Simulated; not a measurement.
# Eu8Ir2, r2SCAN: a self-consistent calculation at fixed positions

Program: an electronic-structure code (development build), plane waves with its own PAW datasets. The cell is strained, with displaced atoms. It was generated, and needn't be a real material.

## Input

Lengths are in Å, energies in eV and positions fractional. Keys for the starting density, mixing and convergence are left out.

```yaml
crystal:
  lattice:
    - [-4.562614, 4.757452, 4.202784]
    - [4.621531, -4.753032, 4.262075]
    - [4.602489, 4.792907, -4.197976]
  atoms:
    - { symbol: Eu, position: [0.23635, 0.929037, 0.306745], spin: 7.0 }
    - { symbol: Eu, position: [0.676347, 0.871403, 0.188343], spin: 7.0 }
    - { symbol: Eu, position: [0.624088, 0.933348, 0.696268], spin: 7.0 }
    - { symbol: Eu, position: [0.678595, 0.486097, 0.803044], spin: 7.0 }
    - { symbol: Eu, position: [0.522548, 0.322078, 0.197256], spin: 7.0 }
    - { symbol: Eu, position: [0.069593, 0.764491, 0.703642], spin: 7.0 }
    - { symbol: Eu, position: [0.117189, 0.32057, 0.799248], spin: 7.0 }
    - { symbol: Eu, position: [0.067857, 0.370119, 0.301765], spin: 7.0 }
    - { symbol: Ir, position: [0.994161, 0.997461, 0.998131], spin: 1.0 }
    - { symbol: Ir, position: [0.743299, 0.251754, 0.499049], spin: 1.0 }
kpoints:
  mp_grid: { grid: [3, 3, 3], shift: [0.0, 0.5, 0.5] }
magnetization:
  spin_polarized: true
scf:
  occupations: { method: fermi_dirac }
hamiltonian:
  pseudopotentials: { kind: paw }
  xc: r2scan
basis:
  ecutwfc: 500
```

## Result

- Free energy: -94142.2578 eV per cell, -9414.2258 eV per atom (its zero depends on the PAW datasets)
- Energy extrapolated to zero smearing: -94142.0049 eV per cell
- Valence electrons: 170
- k-points at the start of the run: 14
- Spin: collinear
- Total spin moment of the cell: about 58.4 μB

Electrons near each atom are the smooth valence density's integral over a sphere (radii in Å: Eu 1.40, Ir 1.40). The spheres may overlap, only waves up to 11 Å⁻¹ are summed, and the values aren't ionic charges. The spin moments are the program's own, from other spheres that don't overlap.

| Atom | Electrons | Spin moment, μB |
|---|---|---|
| Eu 1 | 14.79 | 6.87 |
| Eu 2 | 14.81 | 6.85 |
| Eu 3 | 14.80 | 6.85 |
| Eu 4 | 14.83 | 6.80 |
| Eu 5 | 14.80 | 6.84 |
| Eu 6 | 14.83 | 6.81 |
| Eu 7 | 14.79 | 6.85 |
| Eu 8 | 14.82 | 6.81 |
| Ir 9 | 15.98 | -0.29 |
| Ir 10 | 15.99 | -0.30 |

Long-wave Fourier components of the smooth valence density, as its integral over the cell times exp(-iG·r), in electrons:

| h k l | d, Å | Re | Im |
|---|---|---|---|
| 0 0 1 | 6.663 | 0.71 | 0.73 |
| 1 -1 0 | 6.606 | -1.33 | -0.32 |
| 1 0 0 | 6.337 | 15.4 | 17.7 |
| 0 1 -1 | 6.331 | 16.9 | 17.6 |
| 0 1 0 | 6.280 | 15.7 | -15.8 |
| 1 0 -1 | 6.193 | 16.8 | -15.5 |
| 1 -1 1 | 4.775 | 38.9 | 1.15 |
| 1 -1 -1 | 4.612 | 38.7 | 1.33 |
| 1 1 -1 | 4.232 | 1.05 | 1.20 |
| 1 0 1 | 3.813 | -5.57 | 8.57 |
| 0 1 -2 | 3.791 | -4.65 | 6.49 |
| 1 -2 1 | 3.789 | -6.60 | -7.51 |
| 2 -1 0 | 3.772 | -4.92 | 8.72 |
| 0 1 1 | 3.758 | -6.48 | -4.60 |

This state isn't known to be the ground state.
